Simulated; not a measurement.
# ScGa, a composed functional: a self-consistent calculation at fixed positions

Program: an electronic-structure code (development build), plane waves with its own PAW datasets. The system is an isolated atom, molecule or cluster in a periodic box.

## Input

Lengths are in Å, energies in eV and positions fractional. Keys for the starting density, mixing and convergence are left out.

```yaml
crystal:
  lattice:
    - [14.418746, 0.0, 0.0]
    - [0.0, 11.570477, 0.0]
    - [0.0, 0.0, 12.961543]
  atoms:
    - { symbol: Sc, position: [0.820988, 0.917015, 0.787964] }
    - { symbol: Ga, position: [0.992035, 0.835768, 0.646819] }
kpoints:
  mp_grid: { grid: [1, 1, 1], shift: [0.0, 0.0, 0.0] }
magnetization:
  spin_polarized: false
scf:
  occupations: { method: fermi_dirac }
  lower_state_search: "off"
hamiltonian:
  pseudopotentials: { kind: paw }
  xc: { exchange: { rpbe: 0.56, slater: 0.44 }, correlation: vwn5 }
basis:
  ecutwfc: 420
```

## Result

- Free energy: -5897.7565 eV per cell, -2948.8783 eV per atom (its zero depends on the PAW datasets)
- Energy extrapolated to zero smearing: -5897.5372 eV per cell
- Valence electrons: 24
- k-points at the start of the run: 1
- Spin: not polarised

Electrons near each atom are the smooth valence density's integral over a sphere (radii in Å: Sc 1.40, Ga 1.40). The spheres may overlap, only waves up to 11 Å⁻¹ are summed, and the values aren't ionic charges.

| Atom | Electrons |
|---|---|
| Sc 1 | 9.29 |
| Ga 2 | 11.54 |

Long-wave Fourier components of the smooth valence density, as its integral over the cell times exp(-iG·r), in electrons:

| h k l | d, Å | Re | Im |
|---|---|---|---|
| 1 0 0 | 14.419 | 17.3 | 10.2 |
| 0 0 1 | 12.961 | -5.21 | 20.3 |
| 0 1 0 | 11.570 | 15.4 | 16.0 |
| 1 0 1 | 9.639 | -15.8 | 15.9 |
| 1 0 -1 | 9.639 | 2.92 | -12.4 |
| 1 1 0 | 9.024 | 5.05 | 20.9 |
| 1 -1 0 | 9.024 | 15.1 | -4.60 |
| 0 1 1 | 8.632 | -15.0 | 8.21 |
| 0 1 -1 | 8.632 | 11.5 | -18.6 |
| 1 1 1 | 7.406 | -21.4 | -0.35 |
| 1 1 -1 | 7.406 | 14.3 | -7.98 |
| 1 -1 1 | 7.406 | 0.51 | 20.4 |
| 1 -1 -1 | 7.406 | -4.86 | -5.81 |
| 2 0 0 | 7.209 | 5.94 | 8.72 |

This state isn't known to be the ground state.
